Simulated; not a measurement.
# HfF6Rb2, r2SCAN: a self-consistent calculation at fixed positions

Program: an electronic-structure code (development build), plane waves with its own PAW datasets. The cell is a slab in vacuum. It was generated, and needn't be a real material.

## Input

Lengths are in Å, energies in eV and positions fractional. Keys for the starting density, mixing and convergence are left out.

```yaml
crystal:
  lattice:
    - [6.516458, 0.0, 0.0]
    - [-2.97626, 5.31856, 0.0]
    - [0.0, 0.0, 20.81435543]
  atoms:
    - { symbol: Hf, position: [0.935527, 0.005649, 0.591628] }
    - { symbol: F, position: [0.17535, 0.854149, 0.408372] }
    - { symbol: F, position: [0.186606, 0.362559, 0.4115881] }
    - { symbol: F, position: [0.684324, 0.857346, 0.4138321] }
    - { symbol: F, position: [0.826228, 0.156753, 0.54030452] }
    - { symbol: F, position: [0.320033, 0.181154, 0.54389239] }
    - { symbol: F, position: [0.809439, 0.669427, 0.540574] }
    - { symbol: Rb, position: [0.306384, 0.663363, 0.51446078] }
    - { symbol: Rb, position: [0.648055, 0.337342, 0.4422394] }
kpoints:
  mp_grid: { grid: [3, 4, 1], shift: [0.5, 0.5, 0.0] }
magnetization:
  spin_polarized: false
scf:
  occupations: { method: cold, width: 0.223 }
  lower_state_search: "off"
hamiltonian:
  pseudopotentials: { kind: paw }
  xc: r2scan
efield:
  axis: 3
  dipole_correction: true
basis:
  ecutwfc: 500
```

## Result

- Free energy: -27145.9825 eV per cell, -3016.2203 eV per atom (its zero depends on the PAW datasets)
- Energy extrapolated to zero smearing: -27146.0294 eV per cell
- Valence electrons: 86
- k-points at the start of the run: 6
- Spin: not polarised

Electrons near each atom are the smooth valence density's integral over a sphere (radii in Å: Hf 1.40, F 0.96, Rb 1.40). The spheres may overlap, only waves up to 11 Å⁻¹ are summed, and the values aren't ionic charges.

| Atom | Electrons |
|---|---|
| Hf 1 | 24.09 |
| F 2 | 6.48 |
| F 3 | 6.50 |
| F 4 | 6.50 |
| F 5 | 6.83 |
| F 6 | 6.63 |
| F 7 | 6.67 |
| Rb 8 | 7.45 |
| Rb 9 | 7.45 |

Long-wave Fourier components of the smooth valence density, as its integral over the cell times exp(-iG·r), in electrons:

| h k l | d, Å | Re | Im |
|---|---|---|---|
| 0 0 1 | 20.814 | -76.4 | 5.68 |
| 0 0 2 | 10.407 | 51.2 | -9.88 |
| 0 0 3 | 6.938 | -19.2 | 12.2 |
| 1 0 0 | 5.687 | 19.5 | 7.90 |
| 1 0 1 | 5.486 | -22.9 | 4.27 |
| 1 0 -1 | 5.486 | -8.73 | -18.1 |
| 1 -1 0 | 5.425 | 21.9 | 9.91 |
| 0 1 0 | 5.319 | 22.2 | -1.06 |
| 1 -1 1 | 5.249 | -21.7 | 3.08 |
| 1 -1 -1 | 5.249 | -14.5 | -19.1 |
| 0 0 4 | 5.204 | -9.75 | -13.3 |
| 0 1 1 | 5.153 | -15.6 | 12.8 |
| 0 1 -1 | 5.153 | -20.4 | -10.4 |
| 1 0 2 | 4.990 | 17.7 | -14.3 |

This state isn't known to be the ground state.
